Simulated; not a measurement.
# Tm4As8Cu4, PBE: a self-consistent calculation at fixed positions

Program: an electronic-structure code (development build), plane waves with its own PAW datasets. The cell is strained, with displaced atoms. It was generated, and needn't be a real material.

## Input

Lengths are in Å, energies in eV and positions fractional. Keys for the starting density, mixing and convergence are left out.

```yaml
crystal:
  lattice:
    - [7.721109, -0.004454, -0.067623]
    - [-0.002227, 3.917499, -0.03354]
    - [3.774772, -0.087321, 10.030652]
  atoms:
    - { symbol: Tm, position: [0.002556, 0.217349, 0.235091] }
    - { symbol: Tm, position: [0.510812, 0.285223, 0.25956] }
    - { symbol: Tm, position: [0.473855, 0.682902, 0.748091] }
    - { symbol: Tm, position: [0.967246, 0.756974, 0.782138] }
    - { symbol: As, position: [0.385575, 0.30875, 0.993434] }
    - { symbol: As, position: [0.850653, 0.222614, 0.008673] }
    - { symbol: As, position: [0.100425, 0.746282, 0.998634] }
    - { symbol: As, position: [0.660423, 0.798358, 0.016461] }
    - { symbol: As, position: [0.241284, 0.687494, 0.319905] }
    - { symbol: As, position: [0.673364, 0.719985, 0.337609] }
    - { symbol: As, position: [0.255406, 0.210066, 0.677002] }
    - { symbol: As, position: [0.769324, 0.175558, 0.664981] }
    - { symbol: Cu, position: [0.140749, 0.22728, 0.502449] }
    - { symbol: Cu, position: [0.638154, 0.256647, 0.488388] }
    - { symbol: Cu, position: [0.384503, 0.820565, 0.49015] }
    - { symbol: Cu, position: [0.897571, 0.746613, 0.501436] }
kpoints:
  mp_grid: { grid: [3, 5, 2], shift: [0.0, 0.0, 0.0] }
magnetization:
  spin_polarized: false
scf:
  occupations: { method: fermi_dirac }
  lower_state_search: "off"
hamiltonian:
  pseudopotentials: { kind: paw }
  xc: pbe
basis:
  ecutwfc: 420
```

## Result

- Free energy: -117002.7779 eV per cell, -7312.6736 eV per atom (its zero depends on the PAW datasets)
- Energy extrapolated to zero smearing: -117002.0552 eV per cell
- Valence electrons: 288
- k-points at the start of the run: 16
- Spin: not polarised

Electrons near each atom are the smooth valence density's integral over a sphere (radii in Å: Tm 1.40, As 1.40, Cu 1.40). The spheres may overlap, only waves up to 11 Å⁻¹ are summed, and the values aren't ionic charges.

| Atom | Electrons |
|---|---|
| Tm 1 | 20.84 |
| Tm 2 | 21.23 |
| Tm 3 | 20.90 |
| Tm 4 | 20.97 |
| As 5 | 13.81 |
| As 6 | 14.35 |
| As 7 | 14.01 |
| As 8 | 14.25 |
| As 9 | 14.24 |
| As 10 | 14.46 |
| As 11 | 14.25 |
| As 12 | 14.18 |
| Cu 13 | 18.60 |
| Cu 14 | 18.63 |
| Cu 15 | 18.82 |
| Cu 16 | 18.47 |

Long-wave Fourier components of the smooth valence density, as its integral over the cell times exp(-iG·r), in electrons:

| h k l | d, Å | Re | Im |
|---|---|---|---|
| 0 0 1 | 10.062 | -38.9 | -3.90 |
| 1 0 0 | 7.250 | -2.34 | 4.51 |
| 1 0 1 | 7.167 | 12.3 | 13.4 |
| 1 0 -1 | 5.108 | 8.71 | -1.04 |
| 0 0 2 | 5.031 | 14.4 | 6.86 |
| 1 0 2 | 5.021 | 8.35 | -0.81 |
| 0 1 0 | 3.917 | 3.84 | -1.24 |
| 2 0 1 | 3.860 | -10.1 | 0.83 |
| 0 1 -1 | 3.671 | 21.7 | -1.41 |
| 0 1 1 | 3.629 | -35.8 | 9.83 |
| 2 0 0 | 3.625 | 24.4 | 3.42 |
| 1 0 -2 | 3.595 | 3.54 | 12.6 |
| 2 0 2 | 3.583 | -37.2 | 5.31 |
| 1 0 3 | 3.544 | -14.7 | 11.1 |

This state isn't known to be the ground state.
